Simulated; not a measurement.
# H2Se, PBE: a self-consistent calculation at fixed positions

Program: an electronic-structure code (development build), plane waves with its own PAW datasets. The cell is a known structure type with other elements put in, at an estimated volume. It was generated, and needn't be a real material.

## Input

Lengths are in Å, energies in eV and positions fractional. Keys for the starting density, mixing and convergence are left out.

```yaml
crystal:
  lattice:
    - [0.0, 3.032331, 3.032331]
    - [3.032331, 0.0, 3.032331]
    - [3.032331, 3.032331, 0.0]
  atoms:
    - { symbol: H, position: [0.25, 0.25, 0.25] }
    - { symbol: H, position: [0.75, 0.75, 0.75] }
    - { symbol: Se, position: [0.0, 0.0, 0.0] }
kpoints:
  mp_grid: { grid: [5, 5, 5], shift: [0.0, 0.0, 0.0] }
magnetization:
  spin_polarized: false
scf:
  occupations: { method: fermi_dirac }
  lower_state_search: "off"
hamiltonian:
  pseudopotentials: { kind: paw }
  xc: pbe
basis:
  ecutwfc: 420
```

## Result

- Free energy: -5496.6149 eV per cell, -1832.2050 eV per atom (its zero depends on the PAW datasets)
- Energy extrapolated to zero smearing: -5496.5783 eV per cell
- Valence electrons: 18
- k-points at the start of the run: 10
- Spin: not polarised

Electrons near each atom are the smooth valence density's integral over a sphere (radii in Å: H 0.66, Se 1.40). The spheres may overlap, only waves up to 11 Å⁻¹ are summed, and the values aren't ionic charges.

| Atom | Electrons |
|---|---|
| H 1 | 0.40 |
| H 2 | 0.40 |
| Se 3 | 14.47 |

Long-wave Fourier components of the smooth valence density, as its integral over the cell times exp(-iG·r), in electrons:

| h k l | d, Å | Re | Im |
|---|---|---|---|
| 0 0 1 | 3.501 | 11.8 | 0.00 |
| 0 1 0 | 3.501 | 11.8 | 0.00 |
| 1 0 0 | 3.501 | 11.8 | 0.00 |
| 1 1 1 | 3.501 | 11.8 | 0.00 |
| 0 1 1 | 3.032 | 9.72 | 0.00 |
| 1 0 1 | 3.032 | 9.72 | 0.00 |
| 1 1 0 | 3.032 | 9.72 | 0.00 |
| 0 1 -1 | 2.144 | 8.97 | 0.00 |
| 1 0 -1 | 2.144 | 8.97 | 0.00 |
| 1 1 2 | 2.144 | 8.97 | 0.00 |
| 1 2 1 | 2.144 | 8.97 | 0.00 |
| 1 -1 0 | 2.144 | 8.97 | 0.00 |
| 2 1 1 | 2.144 | 8.97 | 0.00 |
| 0 1 2 | 1.829 | 7.10 | 0.00 |

This state isn't known to be the ground state.
